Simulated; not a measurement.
# ZrF6Cs2, BLYP with spin-orbit coupling: a self-consistent calculation at fixed positions

Program: an electronic-structure code (development build), plane waves with its own PAW datasets. The cell matches entry 1534287 of the Crystallography Open Database, at 1.044 times its volume per atom.

## Input

Lengths are in Å, energies in eV and positions fractional. Keys for the starting density, mixing and convergence are left out.

```yaml
crystal:
  lattice:
    - [3.251226, 5.631286, 0.0]
    - [-3.251226, 5.631286, 0.0]
    - [0.0, 0.0, 5.08226]
  atoms:
    - { symbol: Zr, position: [0.0, 0.0, 0.0] }
    - { symbol: F, position: [0.16, 0.68, 0.198] }
    - { symbol: F, position: [0.16, 0.16, 0.198] }
    - { symbol: F, position: [0.68, 0.16, 0.198] }
    - { symbol: F, position: [0.84, 0.32, 0.802] }
    - { symbol: F, position: [0.32, 0.84, 0.802] }
    - { symbol: F, position: [0.84, 0.84, 0.802] }
    - { symbol: Cs, position: [0.3333, 0.3334, 0.692] }
    - { symbol: Cs, position: [0.6667, 0.6666, 0.308] }
kpoints:
  mp_grid: { grid: [3, 3, 4], shift: [0.0, 0.0, 0.0] }
magnetization:
  noncollinear: true
  spin_orbit: true
scf:
  occupations: { method: gaussian, width: 0.079 }
hamiltonian:
  pseudopotentials: { kind: paw_fr }
  xc: blyp
basis:
  ecutwfc: 420
```

## Result

- Free energy: -20464.4487 eV per cell, -2273.8276 eV per atom (its zero depends on the PAW datasets)
- Energy extrapolated to zero smearing: -20464.4487 eV per cell
- Valence electrons: 72
- k-points at the start of the run: 14
- Spin: spinor wavefunctions, with every site's spin moment under 0.01 μB

Electrons near each atom are the smooth valence density's integral over a sphere (radii in Å: Zr 1.40, F 0.96, Cs 1.40). The spheres may overlap, only waves up to 11 Å⁻¹ are summed, and the values aren't ionic charges.

| Atom | Electrons |
|---|---|
| Zr 1 | 10.22 |
| F 2 | 6.71 |
| F 3 | 6.71 |
| F 4 | 6.71 |
| F 5 | 6.71 |
| F 6 | 6.71 |
| F 7 | 6.71 |
| Cs 8 | 6.68 |
| Cs 9 | 6.68 |

Long-wave Fourier components of the smooth valence density, as its integral over the cell times exp(-iG·r), in electrons:

| h k l | d, Å | Re | Im |
|---|---|---|---|
| 0 1 0 | 5.631 | 11.4 | 0.00 |
| 1 0 0 | 5.631 | 11.4 | 0.00 |
| 1 1 0 | 5.631 | 11.4 | 0.00 |
| 0 0 1 | 5.082 | 17.1 | 0.00 |
| 0 1 1 | 3.773 | 9.22 | 0.00 |
| 0 1 -1 | 3.773 | 13.2 | 0.00 |
| 1 0 1 | 3.773 | 9.22 | 0.00 |
| 1 0 -1 | 3.773 | 13.2 | 0.00 |
| 1 1 1 | 3.773 | 13.2 | 0.00 |
| 1 1 -1 | 3.773 | 9.22 | 0.00 |
| 1 -1 0 | 3.251 | 1.89 | 0.00 |
| 1 2 0 | 3.251 | 1.89 | 0.00 |
| 2 1 0 | 3.251 | 1.89 | 0.00 |
| 0 2 0 | 2.816 | -13.1 | 0.00 |

This state isn't known to be the ground state.
